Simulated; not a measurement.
# Se8Sr4Si2, PBE: a self-consistent calculation at fixed positions

Program: an electronic-structure code (development build), plane waves with its own PAW datasets. The cell is a known structure type with other elements put in, at an estimated volume. It was generated, and needn't be a real material.

## Input

Lengths are in Å, energies in eV and positions fractional. Keys for the starting density, mixing and convergence are left out.

```yaml
crystal:
  lattice:
    - [-10.263153, 0.0, 0.0]
    - [0.0, -5.260814, 3.697988]
    - [0.0, 5.260814, 3.697988]
  atoms:
    - { symbol: Se, position: [0.4381, 0.1397, 0.5761] }
    - { symbol: Se, position: [0.5619, 0.5761, 0.1397] }
    - { symbol: Se, position: [0.0619, 0.1397, 0.5761] }
    - { symbol: Se, position: [0.9381, 0.5761, 0.1397] }
    - { symbol: Sr, position: [0.75, 0.3625, 0.7417] }
    - { symbol: Sr, position: [0.25, 0.7417, 0.3625] }
    - { symbol: Se, position: [0.75, 0.8363, 0.6957] }
    - { symbol: Se, position: [0.25, 0.6957, 0.8363] }
    - { symbol: Si, position: [0.75, 0.7632, 0.3122] }
    - { symbol: Si, position: [0.25, 0.3122, 0.7632] }
    - { symbol: Se, position: [0.75, 0.1121, 0.2645] }
    - { symbol: Se, position: [0.25, 0.2645, 0.1121] }
    - { symbol: Sr, position: [0.0, 0.0, 0.0] }
    - { symbol: Sr, position: [0.5, 0.0, 0.0] }
kpoints:
  mp_grid: { grid: [2, 3, 3], shift: [0.0, 0.5, 0.5] }
magnetization:
  spin_polarized: false
scf:
  occupations: { method: gaussian, width: 0.0731 }
  lower_state_search: "off"
hamiltonian:
  pseudopotentials: { kind: paw }
  xc: pbe
basis:
  ecutwfc: 420
```

## Result

- Free energy: -59220.4767 eV per cell, -4230.0340 eV per atom (its zero depends on the PAW datasets)
- Energy extrapolated to zero smearing: -59220.4767 eV per cell
- Valence electrons: 176
- k-points at the start of the run: 8
- Spin: not polarised

Electrons near each atom are the smooth valence density's integral over a sphere (radii in Å: Se 1.40, Sr 1.40, Si 1.40). The spheres may overlap, only waves up to 11 Å⁻¹ are summed, and the values aren't ionic charges.

| Atom | Electrons |
|---|---|
| Se 1 | 15.06 |
| Se 2 | 15.06 |
| Se 3 | 15.06 |
| Se 4 | 15.06 |
| Sr 5 | 8.01 |
| Sr 6 | 8.01 |
| Se 7 | 15.10 |
| Se 8 | 15.10 |
| Si 9 | 3.45 |
| Si 10 | 3.45 |
| Se 11 | 15.16 |
| Se 12 | 15.16 |
| Sr 13 | 8.03 |
| Sr 14 | 8.03 |

Long-wave Fourier components of the smooth valence density, as the integral over the cell of the density times exp(-iG·r), in electrons:

| h k l | d, Å | Re | Im |
|---|---|---|---|
| 0 0 1 | 6.051 | 14.5 | -4.64 |
| 0 1 0 | 6.051 | 14.5 | -4.64 |
| 0 1 -1 | 5.261 | -18.5 | 0.00 |
| 1 0 1 | 5.212 | 8.77 | -4.42 |
| 1 0 -1 | 5.212 | -8.77 | -4.42 |
| 1 1 0 | 5.212 | -8.77 | 4.42 |
| 1 -1 0 | 5.212 | 8.77 | 4.42 |
| 2 0 0 | 5.132 | -20.8 | 0.00 |
| 1 1 -1 | 4.682 | -1.35 | 0.00 |
| 1 -1 1 | 4.682 | 1.35 | 0.00 |
| 2 0 1 | 3.914 | 1.40 | -9.06 |
| 2 0 -1 | 3.914 | 1.40 | 9.06 |
| 2 1 0 | 3.914 | 1.40 | -9.06 |
| 2 -1 0 | 3.914 | 1.40 | 9.06 |

This state isn't known to be the ground state.
